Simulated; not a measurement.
# Mn2F4, PBEsol +U: a self-consistent calculation at fixed positions

Program: an electronic-structure code (development build), plane waves with its own PAW datasets. The cell is a known structure type with other elements put in, at an estimated volume. It was generated, and needn't be a real material.

## Input

Lengths are in Å, energies in eV and positions fractional. Keys for the starting density, mixing and convergence are left out.

```yaml
crystal:
  lattice:
    - [4.97731301, 0.0, 0.0]
    - [0.0, 4.97731301, 0.0]
    - [0.0, 0.0, 3.27184505]
  atoms:
    - { symbol: Mn, position: [0.0, 0.0, 0.0], spin: 5.0 }
    - { symbol: Mn, position: [0.5, 0.5, 0.5], spin: 5.0 }
    - { symbol: F, position: [0.304, 0.304, 0.0] }
    - { symbol: F, position: [0.696, 0.696, 0.0] }
    - { symbol: F, position: [0.804, 0.196, 0.5] }
    - { symbol: F, position: [0.196, 0.804, 0.5] }
kpoints:
  mp_grid: { grid: [4, 4, 6], shift: [0.5, 0.5, 0.5] }
magnetization:
  spin_polarized: true
scf:
  occupations: { method: gaussian, width: 0.0115 }
  lower_state_search: full
hamiltonian:
  pseudopotentials: { kind: paw }
  xc: pbesol
  hubbard:
    projectors: all-electron-ortho-atomic
    sites: [{ species: Mn, l: d, u_eff: 4.75 }]
basis:
  ecutwfc: 420
```

## Result

- Free energy: -10940.3719 eV per cell, -1823.3953 eV per atom (its zero depends on the PAW datasets)
- Energy extrapolated to zero smearing: -10940.3719 eV per cell
- Valence electrons: 58
- k-points at the start of the run: 48 (the crystal's symmetry wasn't imposed)
- Spin: collinear
- Total spin moment of the cell: about 0.0 μB

Electrons near each atom are the smooth valence density's integral over a sphere (radii in Å: Mn 1.40, F 0.96). The spheres may overlap, only waves up to 11 Å⁻¹ are summed, and the values aren't ionic charges. The spin moments are the program's own, from other spheres that don't overlap.

| Atom | Electrons | Spin moment, μB |
|---|---|---|
| Mn 1 | 14.01 | -4.26 |
| Mn 2 | 14.01 | 4.26 |
| F 3 | 6.72 | 0.02 |
| F 4 | 6.72 | 0.02 |
| F 5 | 6.72 | -0.02 |
| F 6 | 6.72 | -0.02 |

Long-wave Fourier components of the smooth valence density, as its integral over the cell times exp(-iG·r), in electrons:

| h k l | d, Å | Re | Im |
|---|---|---|---|
| 1 1 0 | 3.519 | 24.8 | 0.00 |
| 1 -1 0 | 3.519 | 24.8 | 0.00 |
| 0 1 1 | 2.734 | 12.5 | 0.00 |
| 0 1 -1 | 2.734 | 12.5 | 0.00 |
| 1 0 1 | 2.734 | 12.5 | 0.00 |
| 1 0 -1 | 2.734 | 12.5 | 0.00 |
| 0 2 0 | 2.489 | 3.20 | 0.00 |
| 2 0 0 | 2.489 | 3.20 | 0.00 |
| 1 1 1 | 2.396 | -16.9 | 0.00 |
| 1 1 -1 | 2.396 | -16.9 | 0.00 |
| 1 -1 1 | 2.396 | 16.9 | 0.00 |
| 1 -1 -1 | 2.396 | 16.9 | 0.00 |
| 1 2 0 | 2.226 | 10.5 | 0.00 |
| 1 -2 0 | 2.226 | -10.5 | 0.00 |

This state isn't known to be the ground state.
